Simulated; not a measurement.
# SnTe4Cu2Zn, r2SCAN: a self-consistent calculation at fixed positions

Program: an electronic-structure code (development build), plane waves with its own PAW datasets. The cell is a known structure type with other elements put in, at an estimated volume. It was generated, and needn't be a real material.

## Input

Lengths are in Å, energies in eV and positions fractional. Keys for the starting density, mixing and convergence are left out.

```yaml
crystal:
  lattice:
    - [0.0, 5.987473, 0.0]
    - [5.987473, 0.0, 0.0]
    - [2.993736, 2.993736, -5.967158]
  atoms:
    - { symbol: Sn, position: [0.5, 0.5, 0.0] }
    - { symbol: Te, position: [0.6301, 0.6301, 0.2572] }
    - { symbol: Te, position: [0.3699, 0.8873, 0.7428] }
    - { symbol: Te, position: [0.1127, 0.1127, 0.2572] }
    - { symbol: Te, position: [0.8873, 0.3699, 0.7428] }
    - { symbol: Cu, position: [0.75, 0.25, 0.5] }
    - { symbol: Cu, position: [0.25, 0.75, 0.5] }
    - { symbol: Zn, position: [0.0, 0.0, 0.0] }
kpoints:
  mp_grid: { grid: [4, 4, 3], shift: [0.0, 0.0, 0.5] }
magnetization:
  spin_polarized: false
scf:
  occupations: { method: fermi_dirac }
  lower_state_search: "off"
hamiltonian:
  pseudopotentials: { kind: paw }
  xc: r2scan
basis:
  ecutwfc: 500
```

## Result

- Free energy: -50607.8415 eV per cell, -6325.9802 eV per atom (its zero depends on the PAW datasets)
- Energy extrapolated to zero smearing: -50607.8382 eV per cell
- Valence electrons: 128
- k-points at the start of the run: 17
- Spin: not polarised

Electrons near each atom are the smooth valence density's integral over a sphere (radii in Å: Sn 1.40, Te 1.40, Cu 1.40, Zn 1.40). The spheres may overlap, only waves up to 11 Å⁻¹ are summed, and the values aren't ionic charges.

| Atom | Electrons |
|---|---|
| Sn 1 | 12.42 |
| Te 2 | 14.31 |
| Te 3 | 14.31 |
| Te 4 | 14.31 |
| Te 5 | 14.31 |
| Cu 6 | 18.65 |
| Cu 7 | 18.65 |
| Zn 8 | 11.51 |

Long-wave Fourier components of the smooth valence density, as its integral over the cell times exp(-iG·r), in electrons:

| h k l | d, Å | Re | Im |
|---|---|---|---|
| 0 0 1 | 5.967 | -15.2 | 0.00 |
| 0 1 0 | 5.352 | 1.13 | 0.00 |
| 0 1 1 | 5.352 | 1.13 | 0.00 |
| 1 0 0 | 5.352 | 1.13 | 0.00 |
| 1 0 1 | 5.352 | 1.13 | 0.00 |
| 1 1 1 | 4.234 | -12.9 | 0.00 |
| 1 -1 0 | 4.234 | -12.9 | 0.00 |
| 1 1 0 | 3.453 | 49.0 | -41.9 |
| 1 1 2 | 3.453 | 49.0 | 41.9 |
| 1 -1 1 | 3.453 | 49.0 | -41.9 |
| 1 -1 -1 | 3.453 | 49.0 | 41.9 |
| 0 1 2 | 3.313 | -1.51 | 0.00 |
| 0 1 -1 | 3.313 | -1.51 | 0.00 |
| 1 0 2 | 3.313 | -1.51 | 0.00 |

This state isn't known to be the ground state.
